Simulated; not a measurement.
# Bi2Cl5, r2SCAN with spin-orbit coupling: a self-consistent calculation at fixed positions

Program: an electronic-structure code (development build), plane waves with its own PAW datasets. The cell is a crystal's, with a point defect. It was generated, and needn't be a real material.

## Input

Lengths are in Å, energies in eV and positions fractional. Keys for the starting density, mixing and convergence are left out.

```yaml
crystal:
  lattice:
    - [3.350876, 5.707675, -0.069335]
    - [3.134513, -5.582517, 0.014018]
    - [2.175585, 0.085574, -6.152263]
  atoms:
    - { symbol: Bi, position: [0.123796, 0.816264, 0.541235] }
    - { symbol: Bi, position: [0.859386, 0.136572, 0.493319] }
    - { symbol: Cl, position: [0.65135, 0.005549, 0.241531] }
    - { symbol: Cl, position: [0.036669, 0.439849, 0.761099] }
    - { symbol: Cl, position: [0.885209, 0.55612, 0.260471] }
    - { symbol: Cl, position: [0.714464, 0.702717, 0.731604] }
    - { symbol: Cl, position: [0.25604, 0.233836, 0.229839] }
kpoints:
  mp_grid: { grid: [4, 4, 3], shift: [0.5, 0.5, 0.0] }
magnetization:
  noncollinear: true
  spin_orbit: true
scf:
  occupations: { method: methfessel_paxton, width: 0.032 }
hamiltonian:
  pseudopotentials: { kind: paw_fr }
  xc: r2scan
total_charge: 1
basis:
  ecutwfc: 500
```

## Result

- Free energy: -30178.8448 eV per cell, -4311.2635 eV per atom (its zero depends on the PAW datasets)
- Energy extrapolated to zero smearing: -30178.8448 eV per cell
- Valence electrons: 64
- k-points at the start of the run: 24
- Spin: spinor wavefunctions, with every site's spin moment under 0.01 μB

Electrons near each atom are the smooth valence density's integral over a sphere (radii in Å: Bi 1.40, Cl 1.28). The spheres may overlap, only waves up to 11 Å⁻¹ are summed, and the values aren't ionic charges.

| Atom | Electrons |
|---|---|
| Bi 1 | 12.73 |
| Bi 2 | 12.77 |
| Cl 3 | 6.25 |
| Cl 4 | 6.28 |
| Cl 5 | 6.11 |
| Cl 6 | 6.25 |
| Cl 7 | 6.17 |

Long-wave Fourier components of the smooth valence density, as its integral over the cell times exp(-iG·r), in electrons:

| h k l | d, Å | Re | Im |
|---|---|---|---|
| 0 0 1 | 6.133 | -23.7 | -3.52 |
| 1 -1 0 | 5.641 | -5.73 | 2.19 |
| 1 0 0 | 5.433 | 20.9 | 7.80 |
| 0 1 0 | 5.293 | 6.20 | 1.27 |
| 1 0 1 | 4.891 | -13.7 | 2.67 |
| 0 1 1 | 4.743 | -20.4 | -9.43 |
| 1 -1 1 | 4.182 | 4.26 | 0.26 |
| 1 -1 -1 | 4.123 | 5.59 | -0.62 |
| 1 0 -1 | 3.555 | -12.8 | -6.18 |
| 0 1 -1 | 3.533 | -1.27 | 2.94 |
| 2 -1 0 | 3.246 | -19.2 | -3.94 |
| 1 1 1 | 3.197 | -12.9 | 1.32 |
| 1 -2 0 | 3.157 | -15.3 | 7.29 |
| 2 -1 1 | 3.131 | -2.04 | -5.03 |

This state isn't known to be the ground state.
